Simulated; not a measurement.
# Dy4N4, PBE: a self-consistent calculation at fixed positions

Program: an electronic-structure code (development build), plane waves with its own PAW datasets. The cell is strained, with displaced atoms. It was generated, and needn't be a real material.

## Input

Lengths are in Å, energies in eV and positions fractional. Keys for the starting density, mixing and convergence are left out.

```yaml
crystal:
  lattice:
    - [-2.337751, 0.108651, 2.475222]
    - [2.427403, -4.73415, 2.347573]
    - [2.226982, 4.751031, 2.581755]
  atoms:
    - { symbol: Dy, position: [0.990321, 0.006579, 0.991878], spin: 5.0 }
    - { symbol: Dy, position: [0.046382, 0.543363, 0.508302], spin: 5.0 }
    - { symbol: Dy, position: [0.445788, 0.000634, 0.506031], spin: 5.0 }
    - { symbol: Dy, position: [0.433074, 0.449468, 0.940095], spin: 5.0 }
    - { symbol: "N", position: [0.990885, 0.244926, 0.720481], spin: 0.0 }
    - { symbol: "N", position: [0.994886, 0.729886, 0.216594], spin: 0.0 }
    - { symbol: "N", position: [0.487494, 0.259107, 0.29375], spin: 0.0 }
    - { symbol: "N", position: [0.528791, 0.7633, 0.755082], spin: 0.0 }
kpoints:
  mp_grid: { grid: [5, 3, 3], shift: [0.5, 0.5, 0.0] }
magnetization:
  spin_polarized: true
scf:
  occupations: { method: fermi_dirac }
hamiltonian:
  pseudopotentials: { kind: paw }
  xc: pbe
basis:
  ecutwfc: 420
```

## Result

- Free energy: -43966.8710 eV per cell, -5495.8589 eV per atom (its zero depends on the PAW datasets)
- Energy extrapolated to zero smearing: -43966.5971 eV per cell
- Valence electrons: 100
- k-points at the start of the run: 23
- Spin: collinear
- Total spin moment of the cell: about 20.0 μB

Electrons near each atom are the smooth valence density's integral over a sphere (radii in Å: Dy 1.40, N 1.02). The spheres may overlap, only waves up to 11 Å⁻¹ are summed, and the values aren't ionic charges. The spin moments are the program's own, from other spheres that don't overlap.

| Atom | Electrons | Spin moment, μB |
|---|---|---|
| Dy 1 | 18.04 | 4.81 |
| Dy 2 | 18.15 | 4.85 |
| Dy 3 | 18.20 | 4.82 |
| Dy 4 | 18.16 | 4.79 |
| N 5 | 5.04 | 0.05 |
| N 6 | 4.80 | 0.09 |
| N 7 | 4.83 | 0.08 |
| N 8 | 4.95 | 0.05 |

Long-wave Fourier components of the smooth valence density, as its integral over the cell times exp(-iG·r), in electrons:

| h k l | d, Å | Re | Im |
|---|---|---|---|
| 0 0 1 | 5.513 | -2.17 | 8.78 |
| 0 1 0 | 5.501 | 1.14 | -1.53 |
| 0 1 -1 | 4.735 | -0.50 | -2.82 |
| 1 0 0 | 3.394 | 1.46 | -12.5 |
| 0 1 1 | 3.384 | 2.39 | -8.54 |
| 1 0 1 | 3.005 | 3.84 | 0.43 |
| 1 1 0 | 2.900 | -1.84 | 11.0 |
| 1 -1 0 | 2.877 | 1.00 | -1.33 |
| 0 1 -2 | 2.863 | -0.41 | 5.87 |
| 0 2 -1 | 2.858 | 2.52 | 6.91 |
| 1 -1 1 | 2.846 | 33.0 | 10.0 |
| 1 0 -1 | 2.788 | 1.29 | 6.94 |
| 0 0 2 | 2.756 | 31.7 | 6.56 |
| 0 2 0 | 2.750 | 30.2 | -0.30 |

This state isn't known to be the ground state. An open f shell has many self-consistent states, and a run often ends in a higher one.
